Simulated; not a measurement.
# H3LaV, PBE: a self-consistent calculation at fixed positions

Program: an electronic-structure code (development build), plane waves with its own PAW datasets. The cell is a known structure type with other elements put in, then strained and with its atoms displaced. It was generated, and needn't be a real material.

## Input

Lengths are in Å, energies in eV and positions fractional. Keys for the starting density, mixing and convergence are left out.

```yaml
crystal:
  lattice:
    - [3.847283, -0.072313, -0.01231]
    - [-0.072313, 3.879856, 0.006129]
    - [-0.01231, 0.006129, 3.876786]
  atoms:
    - { symbol: H, position: [0.514034, 0.503604, 0.003647] }
    - { symbol: H, position: [0.001652, 0.467377, 0.482643] }
    - { symbol: H, position: [0.469793, 0.993223, 0.530036] }
    - { symbol: La, position: [0.981115, 0.005179, 0.050057] }
    - { symbol: V, position: [0.492224, 0.54788, 0.50158] }
kpoints:
  mp_grid: { grid: [5, 5, 5], shift: [0.0, 0.0, 0.0] }
magnetization:
  spin_polarized: false
scf:
  occupations: { method: fermi_dirac }
  lower_state_search: "off"
hamiltonian:
  pseudopotentials: { kind: paw }
  xc: pbe
basis:
  ecutwfc: 420
```

## Result

- Free energy: -9210.9786 eV per cell, -1842.1957 eV per atom (its zero depends on the PAW datasets)
- Energy extrapolated to zero smearing: -9210.9195 eV per cell
- Valence electrons: 27
- k-points at the start of the run: 63
- Spin: not polarised

Electrons near each atom are the smooth valence density's integral over a sphere (radii in Å: H 0.66, La 1.40, V 1.40). The spheres may overlap, only waves up to 11 Å⁻¹ are summed, and the values aren't ionic charges.

| Atom | Electrons |
|---|---|
| H 1 | 0.66 |
| H 2 | 0.66 |
| H 3 | 0.68 |
| La 4 | 8.26 |
| V 5 | 12.22 |

Long-wave Fourier components of the smooth valence density, as its integral over the cell times exp(-iG·r), in electrons:

| h k l | d, Å | Re | Im |
|---|---|---|---|
| 0 1 0 | 3.878 | -4.34 | 2.68 |
| 0 0 1 | 3.877 | -5.09 | -1.68 |
| 1 0 0 | 3.845 | -4.84 | 0.11 |
| 1 -1 0 | 2.783 | 10.2 | 3.29 |
| 0 1 1 | 2.746 | 9.92 | -3.26 |
| 1 0 -1 | 2.739 | 10.1 | 2.23 |
| 0 1 -1 | 2.738 | 10.0 | -1.44 |
| 1 0 1 | 2.721 | 10.3 | -0.32 |
| 1 1 0 | 2.681 | 9.97 | -2.01 |
| 1 -1 -1 | 2.268 | -2.70 | -1.39 |
| 1 -1 1 | 2.254 | -2.48 | -2.66 |
| 1 1 -1 | 2.207 | -2.85 | 2.52 |
| 1 1 1 | 2.203 | -2.72 | 1.32 |
| 0 2 0 | 1.939 | 7.01 | -2.93 |

This state isn't known to be the ground state.
